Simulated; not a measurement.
# YBeH3, PBE: a self-consistent calculation at fixed positions

Program: an electronic-structure code (development build), plane waves with its own PAW datasets. The cell is a known structure type with other elements put in, at an estimated volume. It was generated, and needn't be a real material.

## Input

Lengths are in Å, energies in eV and positions fractional. Keys for the starting density, mixing and convergence are left out.

```yaml
crystal:
  lattice:
    - [3.357367, 0.0, 0.0]
    - [0.0, 3.357367, 0.0]
    - [0.0, 0.0, 3.357367]
  atoms:
    - { symbol: "Y", position: [0.5, 0.5, 0.5] }
    - { symbol: Be, position: [0.0, 0.0, 0.0] }
    - { symbol: H, position: [0.0, 0.0, 0.5] }
    - { symbol: H, position: [0.5, 0.0, 0.0] }
    - { symbol: H, position: [0.0, 0.5, 0.0] }
kpoints:
  mp_grid: { grid: [5, 5, 5], shift: [0.5, 0.5, 0.5] }
magnetization:
  spin_polarized: false
scf:
  occupations: { method: fermi_dirac }
  lower_state_search: "off"
hamiltonian:
  pseudopotentials: { kind: paw }
  xc: pbe
basis:
  ecutwfc: 420
```

## Result

- Free energy: -3989.0595 eV per cell, -797.8119 eV per atom (its zero depends on the PAW datasets)
- Energy extrapolated to zero smearing: -3989.0103 eV per cell
- Valence electrons: 16
- k-points at the start of the run: 10
- Spin: not polarised

Electrons near each atom are the smooth valence density's integral over a sphere (radii in Å: Y 1.40, Be 1.31, H 0.66). The spheres may overlap, only waves up to 11 Å⁻¹ are summed, and the values aren't ionic charges.

| Atom | Electrons |
|---|---|
| Y 1 | 9.18 |
| Be 2 | 2.42 |
| H 3 | 0.69 |
| H 4 | 0.69 |
| H 5 | 0.69 |

Long-wave Fourier components of the smooth valence density, as its integral over the cell times exp(-iG·r), in electrons:

| h k l | d, Å | Re | Im |
|---|---|---|---|
| 0 0 1 | 3.357 | -4.48 | 0.00 |
| 0 1 0 | 3.357 | -4.48 | 0.00 |
| 1 0 0 | 3.357 | -4.48 | 0.00 |
| 0 1 1 | 2.374 | 3.55 | 0.00 |
| 0 1 -1 | 2.374 | 3.55 | 0.00 |
| 1 0 1 | 2.374 | 3.55 | 0.00 |
| 1 0 -1 | 2.374 | 3.55 | 0.00 |
| 1 1 0 | 2.374 | 3.55 | 0.00 |
| 1 -1 0 | 2.374 | 3.55 | 0.00 |
| 1 1 1 | 1.938 | -3.87 | 0.00 |
| 1 1 -1 | 1.938 | -3.87 | 0.00 |
| 1 -1 1 | 1.938 | -3.87 | 0.00 |
| 1 -1 -1 | 1.938 | -3.87 | 0.00 |
| 0 0 2 | 1.679 | 2.77 | 0.00 |

This state isn't known to be the ground state.
